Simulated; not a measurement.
# Sr2Ti2O6, r2SCAN: a self-consistent calculation at fixed positions

Program: an electronic-structure code (development build), plane waves with its own PAW datasets. The cell is a known structure type with other elements put in, at an estimated volume. It was generated, and needn't be a real material.

## Input

Lengths are in Å, energies in eV and positions fractional. Keys for the starting density, mixing and convergence are left out.

```yaml
crystal:
  lattice:
    - [4.021729, 0.0, 4.021729]
    - [0.0, 4.021729, 0.0]
    - [4.021729, 0.0, -4.021729]
  atoms:
    - { symbol: Sr, position: [0.0, 0.0, 0.0] }
    - { symbol: Sr, position: [0.5, 0.0, 0.5] }
    - { symbol: Ti, position: [0.0, 0.5, 0.5] }
    - { symbol: Ti, position: [0.5, 0.5, 0.0] }
    - { symbol: O, position: [0.25, 0.5, 0.25] }
    - { symbol: O, position: [0.75, 0.5, 0.75] }
    - { symbol: O, position: [0.25, 0.5, 0.75] }
    - { symbol: O, position: [0.75, 0.5, 0.25] }
    - { symbol: O, position: [0.0, 0.0, 0.5] }
    - { symbol: O, position: [0.5, 0.0, 0.0] }
kpoints:
  mp_grid: { grid: [3, 5, 3], shift: [0.0, 0.5, 0.0] }
magnetization:
  spin_polarized: false
scf:
  occupations: { method: cold, width: 0.2796 }
hamiltonian:
  pseudopotentials: { kind: paw }
  xc: r2scan
basis:
  ecutwfc: 500
```

## Result

- Free energy: -15548.9468 eV per cell, -1554.8947 eV per atom (its zero depends on the PAW datasets)
- Energy extrapolated to zero smearing: -15548.9468 eV per cell
- Valence electrons: 80
- k-points at the start of the run: 9
- Spin: not polarised

Electrons near each atom are the smooth valence density's integral over a sphere (radii in Å: Sr 1.40, Ti 1.40, O 0.95). The spheres may overlap, only waves up to 11 Å⁻¹ are summed, and the values aren't ionic charges.

| Atom | Electrons |
|---|---|
| Sr 1 | 7.99 |
| Sr 2 | 7.99 |
| Ti 3 | 11.53 |
| Ti 4 | 11.53 |
| O 5 | 5.72 |
| O 6 | 5.72 |
| O 7 | 5.72 |
| O 8 | 5.72 |
| O 9 | 5.71 |
| O 10 | 5.71 |

Long-wave Fourier components of the smooth valence density, as its integral over the cell times exp(-iG·r), in electrons:

| h k l | d, Å | Re | Im |
|---|---|---|---|
| 0 1 0 | 4.022 | -15.3 | 0.00 |
| 1 0 1 | 4.022 | -15.3 | 0.00 |
| 1 0 -1 | 4.022 | -15.3 | 0.00 |
| 0 0 2 | 2.844 | 13.5 | 0.00 |
| 1 1 1 | 2.844 | 13.5 | 0.00 |
| 1 1 -1 | 2.844 | 13.5 | 0.00 |
| 1 -1 1 | 2.844 | 13.5 | 0.00 |
| 1 -1 -1 | 2.844 | 13.5 | 0.00 |
| 2 0 0 | 2.844 | 13.5 | 0.00 |
| 0 1 2 | 2.322 | 17.1 | 0.00 |
| 0 1 -2 | 2.322 | 17.1 | 0.00 |
| 2 1 0 | 2.322 | 17.1 | 0.00 |
| 2 -1 0 | 2.322 | 17.1 | 0.00 |
| 0 2 0 | 2.011 | 32.6 | 0.00 |

This state isn't known to be the ground state.
